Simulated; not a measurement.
# NdCuGa3, PBE: a self-consistent calculation at fixed positions

Program: an electronic-structure code (development build), plane waves with its own PAW datasets. The cell matches entry 4344619 of the Crystallography Open Database, at 1.008 times its volume per atom.

## Input

Lengths are in Å, energies in eV and positions fractional. Keys for the starting density, mixing and convergence are left out.

```yaml
crystal:
  lattice:
    - [-2.11553769, 2.11553769, 5.23895657]
    - [2.11553769, -2.11553769, 5.23895657]
    - [2.11553769, 2.11553769, -5.23895657]
  atoms:
    - { symbol: Nd, position: [0.5691, 0.5691, 0.0], spin: 3, spin_axis: [0.49602, -0.43265, 0.75284] }
    - { symbol: Cu, position: [0.1845, 0.1845, 0.0], spin: 1, spin_axis: [0.25055, -0.88781, -0.38603] }
    - { symbol: Ga, position: [0.9572, 0.9572, 0.0] }
    - { symbol: Ga, position: [0.8195, 0.3195, 0.5] }
    - { symbol: Ga, position: [0.3195, 0.8195, 0.5] }
kpoints:
  mp_grid: { grid: [5, 5, 6], shift: [0.5, 0.5, 0.5] }
magnetization:
  noncollinear: true
  spin_orbit: false
scf:
  occupations: { method: cold, width: 0.0376 }
hamiltonian:
  pseudopotentials: { kind: paw }
  xc: pbe
basis:
  ecutwfc: 420
```

## Result

- Free energy: -25307.5796 eV per cell, -5061.5159 eV per atom (its zero depends on the PAW datasets)
- Energy extrapolated to zero smearing: -25307.5795 eV per cell
- Valence electrons: 72
- k-points at the start of the run: 45
- Spin: spinor wavefunctions
- Total spin moment of the cell: about (1.7, -1.8, 2.3) μB

Electrons near each atom are the smooth valence density's integral over a sphere (radii in Å: Nd 1.40, Cu 1.40, Ga 1.40). The spheres may overlap, only waves up to 11 Å⁻¹ are summed, and the values aren't ionic charges. The spin moments are the program's own, under a smooth weight round each atom that overlaps its neighbours', so an atom can show some of a neighbour's spin and they needn't add up to the total.

| Atom | Electrons | Spin moment (x, y, z), μB |
|---|---|---|
| Nd 1 | 11.50 | 1.54, -1.61, 2.04 |
| Cu 2 | 18.78 | 0.00, 0.00, 0.00 |
| Ga 3 | 12.39 | 0.00, 0.00, 0.00 |
| Ga 4 | 12.19 | 0.00, 0.00, 0.00 |
| Ga 5 | 12.19 | 0.00, 0.00, 0.00 |

Long-wave Fourier components of the smooth valence density, as the integral over the cell of the density times exp(-iG·r), in electrons:

| h k l | d, Å | Re | Im |
|---|---|---|---|
| 1 1 -1 | 5.239 | -9.72 | 2.40 |
| 0 1 0 | 3.923 | 8.58 | -8.42 |
| 0 1 -1 | 3.923 | 8.58 | -8.42 |
| 1 0 0 | 3.923 | 8.58 | -8.42 |
| 1 0 -1 | 3.923 | 8.58 | -8.42 |
| 0 0 1 | 2.992 | 11.9 | 0.00 |
| 1 -1 0 | 2.992 | 11.9 | 0.00 |
| 1 2 -2 | 2.693 | -8.62 | 16.2 |
| 1 2 -1 | 2.693 | -8.62 | 16.2 |
| 2 1 -2 | 2.693 | -8.62 | 16.2 |
| 2 1 -1 | 2.693 | -8.62 | 16.2 |
| 2 2 -2 | 2.619 | -0.86 | -0.86 |
| 0 2 -1 | 2.598 | 12.1 | -22.5 |
| 1 1 0 | 2.598 | 12.1 | -22.5 |

A later search on this cell and these settings reached a state 1.0 meV per atom lower, so the state above isn't the ground state. An open f shell has many self-consistent states, and a run often ends in a higher one.
